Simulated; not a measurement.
# Ga2O4Cu2, PBE: a self-consistent calculation at fixed positions

Program: an electronic-structure code (development build), plane waves with its own PAW datasets. The cell is strained, with displaced atoms. It was generated, and needn't be a real material.

## Input

Lengths are in Å, energies in eV and positions fractional. Keys for the starting density, mixing and convergence are left out.

```yaml
crystal:
  lattice:
    - [0.757625, -2.890336, 0.004524]
    - [0.749409, 0.20478, -5.122763]
    - [5.158975, 1.350567, 2.573279]
  atoms:
    - { symbol: Ga, position: [0.011815, 0.531052, 0.51906] }
    - { symbol: Ga, position: [0.421143, 0.002493, 0.489962] }
    - { symbol: O, position: [0.000973, 0.120795, 0.287604] }
    - { symbol: O, position: [0.469057, 0.622638, 0.352641] }
    - { symbol: O, position: [0.019028, 0.87194, 0.637849] }
    - { symbol: O, position: [0.518318, 0.377175, 0.641682] }
    - { symbol: Cu, position: [0.050679, 0.016282, 0.004478] }
    - { symbol: Cu, position: [0.540262, 0.553512, 0.02052] }
kpoints:
  mp_grid: { grid: [6, 4, 3], shift: [0.0, 0.5, 0.0] }
magnetization:
  spin_polarized: false
scf:
  occupations: { method: fermi_dirac }
  lower_state_search: "off"
hamiltonian:
  pseudopotentials: { kind: paw }
  xc: pbe
basis:
  ecutwfc: 420
```

## Result

- Free energy: -23083.4430 eV per cell, -2885.4304 eV per atom (its zero depends on the PAW datasets)
- Energy extrapolated to zero smearing: -23083.4424 eV per cell
- Valence electrons: 88
- k-points at the start of the run: 36
- Spin: not polarised

Electrons near each atom are the smooth valence density's integral over a sphere (radii in Å: Ga 1.40, O 0.95, Cu 1.40). The spheres may overlap, only waves up to 11 Å⁻¹ are summed, and the values aren't ionic charges.

| Atom | Electrons |
|---|---|
| Ga 1 | 13.86 |
| Ga 2 | 13.44 |
| O 3 | 5.87 |
| O 4 | 5.85 |
| O 5 | 5.95 |
| O 6 | 5.77 |
| Cu 7 | 19.42 |
| Cu 8 | 18.47 |

Long-wave Fourier components of the smooth valence density, as the integral over the cell of the density times exp(-iG·r), in electrons:

| h k l | d, Å | Re | Im |
|---|---|---|---|
| 0 0 1 | 5.658 | 0.30 | -3.45 |
| 0 1 0 | 4.951 | 0.97 | 6.00 |
| 0 1 -1 | 4.428 | 2.34 | 1.56 |
| 0 1 1 | 3.278 | 1.69 | -0.64 |
| 1 0 0 | 2.988 | 0.82 | -6.77 |
| 0 1 -2 | 2.844 | -0.48 | 2.36 |
| 0 0 2 | 2.829 | 38.4 | -7.76 |
| 1 0 1 | 2.642 | -0.28 | 6.25 |
| 1 0 -1 | 2.642 | 0.77 | 2.24 |
| 0 2 -1 | 2.562 | 21.7 | -7.74 |
| 1 -1 0 | 2.562 | 21.2 | -7.06 |
| 1 1 0 | 2.555 | 20.6 | -14.4 |
| 1 -1 1 | 2.480 | 45.6 | 1.17 |
| 0 2 0 | 2.476 | 39.0 | -14.1 |

This state isn't known to be the ground state.
